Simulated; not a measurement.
# S2SiTi2, r2SCANh: a self-consistent calculation at fixed positions

Program: an electronic-structure code (development build), plane waves with its own PAW datasets. The cell is a known structure type with other elements put in, at an estimated volume. It was generated, and needn't be a real material.

## Input

Lengths are in Å, energies in eV and positions fractional. Keys for the starting density, mixing and convergence are left out.

```yaml
crystal:
  lattice:
    - [0.0, 3.64683167, 0.0]
    - [3.64683167, 0.0, 0.0]
    - [1.82341583, 1.82341583, -6.3149362]
  atoms:
    - { symbol: S, position: [0.3474, 0.3474, 0.3052] }
    - { symbol: S, position: [0.6526, 0.6526, 0.6948] }
    - { symbol: Si, position: [0.0, 0.0, 0.0] }
    - { symbol: Ti, position: [0.75, 0.25, 0.5], spin: 1.0 }
    - { symbol: Ti, position: [0.25, 0.75, 0.5], spin: 1.0 }
kpoints:
  mp_grid: { grid: [3, 3, 2], shift: [0, 0, 0] }
magnetization:
  spin_polarized: true
scf:
  occupations: { method: fermi_dirac }
hamiltonian:
  pseudopotentials: { kind: paw }
  xc: r2scanh
basis:
  ecutwfc: 500
```

## Result

The hybrid ran on the mesh above. Its free energy and density were then corrected to a 5×5×3 mesh, by adding the change that an r2SCAN run showed between the two meshes.

- Free energy: -7457.5312 eV per cell, -1491.5062 eV per atom (its zero depends on the PAW datasets)
- Valence electrons: 40
- k-points at the start of the run: 8
- Spin: collinear
- Total spin moment of the cell: about 0.2 μB

Electrons near each atom are the smooth valence density's integral over a sphere (radii in Å: S 1.32, Si 1.40, Ti 1.40). The spheres may overlap, only waves up to 11 Å⁻¹ are summed, and the values aren't ionic charges. The spin moments are the program's own, from other spheres that don't overlap.

| Atom | Electrons | Spin moment, μB |
|---|---|---|
| S 1 | 5.97 | 0.01 |
| S 2 | 5.97 | 0.01 |
| Si 3 | 2.59 | 0.01 |
| Ti 4 | 12.08 | 0.06 |
| Ti 5 | 12.08 | 0.06 |

Long-wave Fourier components of the smooth valence density, as its integral over the cell times exp(-iG·r), in electrons:

| h k l | d, Å | Re | Im |
|---|---|---|---|
| 0 0 1 | 6.315 | -21.5 | 0.00 |
| 0 1 0 | 3.504 | -2.38 | 0.00 |
| 0 1 1 | 3.504 | -2.38 | 0.00 |
| 1 0 0 | 3.504 | -2.38 | 0.00 |
| 1 0 1 | 3.504 | -2.38 | 0.00 |
| 0 0 2 | 3.158 | 12.3 | 0.00 |
| 0 1 -1 | 2.756 | 5.10 | 0.00 |
| 1 0 -1 | 2.756 | 5.10 | 0.00 |
| 0 1 2 | 2.756 | 5.09 | 0.00 |
| 1 0 2 | 2.756 | 5.09 | 0.00 |
| 1 1 1 | 2.579 | -8.33 | 0.00 |
| 1 -1 0 | 2.579 | -8.31 | 0.00 |
| 1 1 0 | 2.387 | 11.0 | 0.00 |
| 1 1 2 | 2.387 | 11.0 | 0.00 |

This state isn't known to be the ground state. A hybrid can settle in a wrong state on a partly filled d or f shell, so these values are doubtful.
